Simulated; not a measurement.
# Si2Zn2Er, LDA: a self-consistent calculation at fixed positions

Program: an electronic-structure code (development build), plane waves with its own PAW datasets. The cell is a known structure type with other elements put in, then strained and with its atoms displaced. It was generated, and needn't be a real material.

## Input

Lengths are in Å, energies in eV and positions fractional. Keys for the starting density, mixing and convergence are left out.

```yaml
crystal:
  lattice:
    - [0.013996, 4.052691, 0.047943]
    - [4.077869, 0.013996, 0.005647]
    - [2.038392, 1.969326, -5.384722]
  atoms:
    - { symbol: Si, position: [0.409879, 0.335466, 0.283861] }
    - { symbol: Si, position: [0.576288, 0.6082, 0.7682] }
    - { symbol: Zn, position: [0.76441, 0.293755, 0.457055] }
    - { symbol: Zn, position: [0.266685, 0.734845, 0.493093] }
    - { symbol: Er, position: [0.988002, 0.046902, 0.007637] }
kpoints:
  mp_grid: { grid: [5, 5, 4], shift: [0.0, 0.5, 0.0] }
magnetization:
  spin_polarized: false
scf:
  occupations: { method: gaussian, width: 0.0713 }
  lower_state_search: "off"
hamiltonian:
  pseudopotentials: { kind: paw }
  xc: lda
basis:
  ecutwfc: 420
```

## Result

- Free energy: -19571.8155 eV per cell, -3914.3631 eV per atom (its zero depends on the PAW datasets)
- Energy extrapolated to zero smearing: -19571.7717 eV per cell
- Valence electrons: 54
- k-points at the start of the run: 51
- Spin: not polarised

Electrons near each atom are the smooth valence density's integral over a sphere (radii in Å: Si 1.40, Zn 1.40, Er 1.40). The spheres may overlap, only waves up to 11 Å⁻¹ are summed, and the values aren't ionic charges.

| Atom | Electrons |
|---|---|
| Si 1 | 3.82 |
| Si 2 | 3.31 |
| Zn 3 | 11.77 |
| Zn 4 | 11.67 |
| Er 5 | 20.03 |

Long-wave Fourier components of the smooth valence density, as its integral over the cell times exp(-iG·r), in electrons:

| h k l | d, Å | Re | Im |
|---|---|---|---|
| 0 0 1 | 5.410 | -2.11 | -4.14 |
| 1 0 0 | 3.824 | 13.2 | 1.13 |
| 0 1 0 | 3.819 | 10.1 | -5.01 |
| 0 1 1 | 3.812 | 14.3 | -5.58 |
| 1 0 1 | 3.765 | 17.2 | 0.81 |
| 1 1 1 | 2.884 | -0.98 | -3.16 |
| 1 -1 0 | 2.864 | -1.30 | 4.97 |
| 1 0 -1 | 2.726 | 12.8 | 2.29 |
| 0 1 -1 | 2.705 | 18.9 | -4.06 |
| 0 0 2 | 2.705 | 26.7 | 4.02 |
| 0 1 2 | 2.698 | 14.3 | -5.19 |
| 1 0 2 | 2.663 | 11.1 | -1.48 |
| 1 1 0 | 2.565 | 27.8 | -5.54 |
| 1 -1 -1 | 2.547 | 27.1 | 2.79 |

This state isn't known to be the ground state.
